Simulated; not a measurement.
# ReLi2, a composed functional: a self-consistent calculation at fixed positions

Program: an electronic-structure code (development build), plane waves with its own PAW datasets. The cell is a known structure type with other elements put in, at an estimated volume. It was generated, and needn't be a real material.

## Input

Lengths are in Å, energies in eV and positions fractional. Keys for the starting density, mixing and convergence are left out.

```yaml
crystal:
  lattice:
    - [0.0, 2.49492349, 2.49492349]
    - [2.49492349, 0.0, 2.49492349]
    - [2.49492349, 2.49492349, 0.0]
  atoms:
    - { symbol: Re, position: [0.0, 0.0, 0.0], spin: 2.0 }
    - { symbol: Li, position: [0.25, 0.25, 0.25] }
    - { symbol: Li, position: [0.75, 0.75, 0.75] }
kpoints:
  mp_grid: { grid: [4, 4, 4], shift: [0, 0, 0] }
magnetization:
  spin_polarized: true
scf:
  occupations: { method: fermi_dirac, width: 0.1207 }
hamiltonian:
  pseudopotentials: { kind: paw }
  xc:
    exchange: hjs_pbesol
    correlation: pbesol
    exx: { coeff: 0.216, omega: 0.222 }
basis:
  ecutwfc: 420
```

## Result

The hybrid ran on the mesh above. Its free energy and density were then corrected to a 6×6×6 mesh, by adding the change that a PBEsol run showed between the two meshes.

- Free energy: -11166.2106 eV per cell, -3722.0702 eV per atom (its zero depends on the PAW datasets)
- Valence electrons: 21
- k-points at the start of the run: 8
- Spin: collinear, with every site's spin moment under 0.01 μB

Electrons near each atom are the smooth valence density's integral over a sphere (radii in Å: Re 1.40, Li 1.40). The spheres may overlap, only waves up to 11 Å⁻¹ are summed, and the values aren't ionic charges.

| Atom | Electrons |
|---|---|
| Re 1 | 13.82 |
| Li 2 | 5.00 |
| Li 3 | 5.00 |

Long-wave Fourier components of the smooth valence density, as its integral over the cell times exp(-iG·r), in electrons:

| h k l | d, Å | Re | Im |
|---|---|---|---|
| 0 0 1 | 2.881 | 7.85 | 0.00 |
| 0 1 0 | 2.881 | 7.85 | 0.00 |
| 1 0 0 | 2.881 | 7.85 | 0.00 |
| 1 1 1 | 2.881 | 7.85 | 0.00 |
| 0 1 1 | 2.495 | 3.15 | 0.00 |
| 1 0 1 | 2.495 | 3.15 | 0.00 |
| 1 1 0 | 2.495 | 3.15 | 0.00 |
| 0 1 -1 | 1.764 | 6.27 | 0.00 |
| 1 0 -1 | 1.764 | 6.27 | 0.00 |
| 1 1 2 | 1.764 | 6.27 | 0.00 |
| 1 2 1 | 1.764 | 6.27 | 0.00 |
| 1 -1 0 | 1.764 | 6.27 | 0.00 |
| 2 1 1 | 1.764 | 6.27 | 0.00 |
| 0 1 2 | 1.504 | 2.26 | 0.00 |

This state isn't known to be the ground state.
